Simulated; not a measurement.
# ZnFeSb, PBE: a self-consistent calculation at fixed positions

Program: an electronic-structure code (development build), plane waves with its own PAW datasets. The cell is strained, with displaced atoms. It was generated, and needn't be a real material.

## Input

Lengths are in Å, energies in eV and positions fractional. Keys for the starting density, mixing and convergence are left out.

```yaml
crystal:
  lattice:
    - [-0.064854, 2.762765, 2.776011]
    - [2.722902, -0.012273, 2.72343]
    - [2.681807, 2.669089, 0.028822]
  atoms:
    - { symbol: Zn, position: [0.745512, 0.717253, 0.754313] }
    - { symbol: Fe, position: [0.224668, 0.275543, 0.230405] }
    - { symbol: Sb, position: [0.999577, 0.001496, 0.995518] }
kpoints:
  mp_grid: { grid: [6, 6, 6], shift: [0.0, 0.0, 0.5] }
magnetization:
  spin_polarized: false
scf:
  occupations: { method: fermi_dirac }
  lower_state_search: "off"
hamiltonian:
  pseudopotentials: { kind: paw }
  xc: pbe
basis:
  ecutwfc: 420
```

## Result

- Free energy: -14280.0678 eV per cell, -4760.0226 eV per atom (its zero depends on the PAW datasets)
- Energy extrapolated to zero smearing: -14280.0341 eV per cell
- Valence electrons: 43
- k-points at the start of the run: 108
- Spin: not polarised

Electrons near each atom are the smooth valence density's integral over a sphere (radii in Å: Zn 1.40, Fe 1.40, Sb 1.40). The spheres may overlap, only waves up to 11 Å⁻¹ are summed, and the values aren't ionic charges.

| Atom | Electrons |
|---|---|
| Zn 1 | 12.21 |
| Fe 2 | 16.54 |
| Sb 3 | 14.10 |

Long-wave Fourier components of the smooth valence density, as its integral over the cell times exp(-iG·r), in electrons:

| h k l | d, Å | Re | Im |
|---|---|---|---|
| 1 0 0 | 3.234 | 11.1 | -3.11 |
| 0 1 0 | 3.153 | 5.54 | -3.36 |
| 1 1 1 | 3.134 | 9.53 | 3.52 |
| 0 0 1 | 3.090 | 10.8 | -2.87 |
| 1 1 0 | 2.734 | -10.4 | -1.91 |
| 0 1 1 | 2.733 | -10.5 | -0.85 |
| 1 0 1 | 2.720 | -10.2 | -2.80 |
| 1 -1 0 | 1.966 | 19.7 | 1.57 |
| 2 1 1 | 1.957 | 19.7 | 3.88 |
| 1 0 -1 | 1.941 | 20.0 | 0.49 |
| 1 2 1 | 1.925 | 19.3 | 2.21 |
| 0 1 -1 | 1.900 | 19.0 | -1.05 |
| 1 1 2 | 1.892 | 19.1 | 3.28 |
| 2 0 1 | 1.674 | 1.77 | 1.01 |

This state isn't known to be the ground state.
